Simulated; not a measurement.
# In2Sb4Cd8Br2, a composed functional: a self-consistent calculation at fixed positions

Program: an electronic-structure code (development build), plane waves with its own PAW datasets. The cell is a known structure type with other elements put in, then strained and with its atoms displaced. It was generated, and needn't be a real material.

## Input

Lengths are in Å, energies in eV and positions fractional. Keys for the starting density, mixing and convergence are left out.

```yaml
crystal:
  lattice:
    - [-0.069265, 3.794171, 0.024149]
    - [9.944909, -2.077789, 0.034588]
    - [-4.416291, 1.912515, -10.342246]
  atoms:
    - { symbol: In, position: [0.350539, 0.113697, 0.43373] }
    - { symbol: In, position: [0.683926, 0.888034, 0.578475] }
    - { symbol: Sb, position: [0.029679, 0.327277, 0.22103] }
    - { symbol: Sb, position: [0.945827, 0.709881, 0.788502] }
    - { symbol: Sb, position: [0.715101, 0.31872, 0.897444] }
    - { symbol: Sb, position: [0.371121, 0.697148, 0.086819] }
    - { symbol: Cd, position: [0.210918, 0.080696, 0.644777] }
    - { symbol: Cd, position: [0.815917, 0.922692, 0.333435] }
    - { symbol: Cd, position: [0.343818, 0.50749, 0.877321] }
    - { symbol: Cd, position: [0.68327, 0.474157, 0.132101] }
    - { symbol: Cd, position: [0.174859, 0.170683, 0.978877] }
    - { symbol: Cd, position: [0.941911, 0.835664, 0.027361] }
    - { symbol: Cd, position: [0.527217, 0.135364, 0.204328] }
    - { symbol: Cd, position: [0.551531, 0.868106, 0.795955] }
    - { symbol: Br, position: [0.937464, 0.312964, 0.523858] }
    - { symbol: Br, position: [0.061032, 0.669965, 0.458282] }
kpoints:
  mp_grid: { grid: [5, 2, 2], shift: [0.5, 0.5, 0.5] }
magnetization:
  spin_polarized: false
scf:
  occupations: { method: fermi_dirac }
  lower_state_search: "off"
hamiltonian:
  pseudopotentials: { kind: paw }
  xc: { exchange: { rpbe: 0.67, b88: 0.33 }, correlation: lda }
basis:
  ecutwfc: 420
```

## Result

- Free energy: -109766.8196 eV per cell, -6860.4262 eV per atom (its zero depends on the PAW datasets)
- Energy extrapolated to zero smearing: -109766.7110 eV per cell
- Valence electrons: 260
- k-points at the start of the run: 10
- Spin: not polarised

Electrons near each atom are the smooth valence density's integral over a sphere (radii in Å: In 1.40, Sb 1.40, Cd 1.40, Br 1.40). The spheres may overlap, only waves up to 11 Å⁻¹ are summed, and the values aren't ionic charges.

| Atom | Electrons |
|---|---|
| In 1 | 11.81 |
| In 2 | 11.73 |
| Sb 3 | 13.45 |
| Sb 4 | 13.53 |
| Sb 5 | 13.45 |
| Sb 6 | 13.51 |
| Cd 7 | 19.01 |
| Cd 8 | 18.90 |
| Cd 9 | 19.06 |
| Cd 10 | 18.97 |
| Cd 11 | 18.96 |
| Cd 12 | 19.13 |
| Cd 13 | 19.02 |
| Cd 14 | 19.19 |
| Br 15 | 6.20 |
| Br 16 | 6.14 |

Long-wave Fourier components of the smooth valence density, as its integral over the cell times exp(-iG·r), in electrons:

| h k l | d, Å | Re | Im |
|---|---|---|---|
| 0 0 1 | 10.333 | 48.9 | -1.91 |
| 0 1 0 | 9.104 | 32.2 | -1.86 |
| 0 1 -1 | 8.753 | -15.2 | 0.20 |
| 0 1 1 | 5.792 | -61.0 | 3.70 |
| 0 1 -2 | 5.524 | 2.07 | 2.83 |
| 0 0 2 | 5.167 | -0.79 | -0.60 |
| 0 2 -1 | 4.946 | -16.5 | 10.8 |
| 0 2 0 | 4.552 | -6.57 | 9.06 |
| 0 2 -2 | 4.377 | 2.90 | -8.76 |
| 0 1 2 | 3.884 | -7.60 | -5.49 |
| 0 1 -3 | 3.747 | -2.39 | 3.74 |
| 1 -1 1 | 3.726 | 2.31 | 4.10 |
| 1 0 0 | 3.686 | -3.90 | 4.88 |
| 0 2 1 | 3.666 | -21.5 | 3.47 |

This state isn't known to be the ground state.
